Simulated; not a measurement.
# Ba4Zn2N4, a composed functional: a self-consistent calculation at fixed positions

Program: an electronic-structure code (development build), plane waves with its own PAW datasets. The cell is disordered. It was generated, and needn't be a real material.

## Input

Lengths are in Å, energies in eV and positions fractional. Keys for the starting density, mixing and convergence are left out.

```yaml
crystal:
  lattice:
    - [6.113688, 0.221314, 0.988829]
    - [-0.528015, 5.777099, 0.683227]
    - [0.571041, -0.823712, 6.78427]
  atoms:
    - { symbol: Ba, position: [0.864252, 0.050777, 0.912981] }
    - { symbol: Ba, position: [0.400156, 0.59379, 0.548423] }
    - { symbol: Ba, position: [0.339125, 0.321324, 0.03156] }
    - { symbol: Ba, position: [0.950297, 0.841378, 0.400004] }
    - { symbol: Zn, position: [0.73349, 0.594127, 0.099551] }
    - { symbol: Zn, position: [0.765193, 0.288748, 0.328106] }
    - { symbol: "N", position: [0.389681, 0.907635, 0.20336] }
    - { symbol: "N", position: [0.117338, 0.673649, 0.914741] }
    - { symbol: "N", position: [0.162439, 0.186719, 0.566973] }
    - { symbol: "N", position: [0.824324, 0.354879, 0.625464] }
kpoints:
  mp_grid: { grid: [3, 3, 3], shift: [0.0, 0.0, 0.0] }
magnetization:
  spin_polarized: false
scf:
  occupations: { method: tetrahedron }
  lower_state_search: "off"
hamiltonian:
  pseudopotentials: { kind: paw }
  xc:
    exchange: { pbe: { weight: 1.0, kappa: 0.662, mu: 0.2258 } }
    correlation: lda
basis:
  ecutwfc: 420
```

## Result

- Free energy: -32324.4697 eV per cell, -3232.4470 eV per atom (its zero depends on the PAW datasets)
- Valence electrons: 84
- k-points at the start of the run: 14
- Spin: not polarised

Electrons near each atom are the smooth valence density's integral over a sphere (radii in Å: Ba 1.40, Zn 1.40, N 1.02). The spheres may overlap, only waves up to 11 Å⁻¹ are summed, and the values aren't ionic charges.

| Atom | Electrons |
|---|---|
| Ba 1 | 7.48 |
| Ba 2 | 7.43 |
| Ba 3 | 7.43 |
| Ba 4 | 7.45 |
| Zn 5 | 11.24 |
| Zn 6 | 11.33 |
| N 7 | 4.45 |
| N 8 | 4.51 |
| N 9 | 4.43 |
| N 10 | 4.46 |

Long-wave Fourier components of the smooth valence density, as its integral over the cell times exp(-iG·r), in electrons:

| h k l | d, Å | Re | Im |
|---|---|---|---|
| 0 0 1 | 6.665 | 2.17 | -12.7 |
| 1 0 0 | 6.019 | 6.37 | 12.7 |
| 0 1 0 | 5.838 | -9.14 | -4.38 |
| 1 0 1 | 5.105 | 8.72 | 6.75 |
| 0 1 -1 | 4.396 | -2.62 | 4.48 |
| 0 1 1 | 4.386 | -0.76 | 6.90 |
| 1 -1 0 | 4.263 | 2.02 | -5.09 |
| 1 1 0 | 4.122 | 12.5 | -6.37 |
| 1 0 -1 | 4.021 | -13.4 | -3.75 |
| 1 -1 1 | 3.902 | -5.20 | -1.35 |
| 1 1 1 | 3.786 | -18.2 | 4.98 |
| 1 -1 -1 | 3.344 | 14.5 | -8.64 |
| 0 0 2 | 3.332 | 9.23 | -2.71 |
| 1 1 -1 | 3.279 | -2.54 | 4.40 |

This state isn't known to be the ground state.
